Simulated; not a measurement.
# Mg4O4H4F4, PBE: a self-consistent calculation at fixed positions

Program: an electronic-structure code (development build), plane waves with its own PAW datasets. The cell is strained, with displaced atoms. It was generated, and needn't be a real material.

## Input

Lengths are in Å, energies in eV and positions fractional. Keys for the starting density, mixing and convergence are left out.

```yaml
crystal:
  lattice:
    - [10.020242, 0.09853, 0.018077]
    - [0.029883, 3.067946, 0.03162]
    - [0.008345, 0.048125, 4.808886]
  atoms:
    - { symbol: Mg, position: [0.130205, 0.75213, 0.517167] }
    - { symbol: Mg, position: [0.366289, 0.253317, 0.013449] }
    - { symbol: Mg, position: [0.638216, 0.743411, 0.991193] }
    - { symbol: Mg, position: [0.868095, 0.252569, 0.487328] }
    - { symbol: O, position: [0.453544, 0.742382, 0.776155] }
    - { symbol: O, position: [0.047964, 0.250997, 0.280513] }
    - { symbol: O, position: [0.94885, 0.749881, 0.720723] }
    - { symbol: O, position: [0.548954, 0.247333, 0.221567] }
    - { symbol: H, position: [0.92322, 0.751624, 0.90982] }
    - { symbol: H, position: [0.580803, 0.251085, 0.416176] }
    - { symbol: H, position: [0.423176, 0.748031, 0.585059] }
    - { symbol: H, position: [0.075402, 0.26216, 0.092708] }
    - { symbol: F, position: [0.206483, 0.236659, 0.755618] }
    - { symbol: F, position: [0.294845, 0.750878, 0.253081] }
    - { symbol: F, position: [0.698958, 0.25388, 0.759696] }
    - { symbol: F, position: [0.797441, 0.752063, 0.248764] }
kpoints:
  mp_grid: { grid: [2, 6, 4], shift: [0.5, 0.5, 0.0] }
magnetization:
  spin_polarized: false
scf:
  occupations: { method: fermi_dirac }
hamiltonian:
  pseudopotentials: { kind: paw }
  xc: pbe
basis:
  ecutwfc: 420
```

## Result

- Free energy: -13279.1582 eV per cell, -829.9474 eV per atom (its zero depends on the PAW datasets)
- Energy extrapolated to zero smearing: -13279.1582 eV per cell
- Valence electrons: 96
- k-points at the start of the run: 24
- Spin: not polarised

Electrons near each atom are the smooth valence density's integral over a sphere (radii in Å: Mg 1.40, O 0.95, H 0.66, F 0.96). The spheres may overlap, only waves up to 11 Å⁻¹ are summed, and the values aren't ionic charges.

| Atom | Electrons |
|---|---|
| Mg 1 | 9.60 |
| Mg 2 | 9.61 |
| Mg 3 | 9.73 |
| Mg 4 | 9.63 |
| O 5 | 5.91 |
| O 6 | 5.95 |
| O 7 | 5.95 |
| O 8 | 5.89 |
| H 9 | 1.11 |
| H 10 | 0.99 |
| H 11 | 1.05 |
| H 12 | 1.11 |
| F 13 | 6.76 |
| F 14 | 6.76 |
| F 15 | 6.77 |
| F 16 | 6.76 |

Long-wave Fourier components of the smooth valence density, as its integral over the cell times exp(-iG·r), in electrons:

| h k l | d, Å | Re | Im |
|---|---|---|---|
| 1 0 0 | 10.019 | 0.16 | 0.33 |
| 2 0 0 | 5.009 | -5.17 | -0.07 |
| 0 0 1 | 4.808 | 0.37 | 0.00 |
| 1 0 1 | 4.340 | -23.0 | 0.28 |
| 1 0 -1 | 4.329 | -23.5 | 0.59 |
| 2 0 1 | 3.474 | 1.71 | -0.27 |
| 2 0 -1 | 3.463 | -4.60 | -0.49 |
| 3 0 0 | 3.340 | 0.93 | 0.48 |
| 0 1 0 | 3.067 | -0.25 | 0.02 |
| 1 1 0 | 2.949 | 0.14 | -0.20 |
| 1 -1 0 | 2.917 | 0.95 | -1.17 |
| 3 0 1 | 2.747 | 20.1 | -0.45 |
| 3 0 -1 | 2.739 | 20.7 | -0.35 |
| 2 1 0 | 2.639 | 3.89 | -0.63 |

This state isn't known to be the ground state.
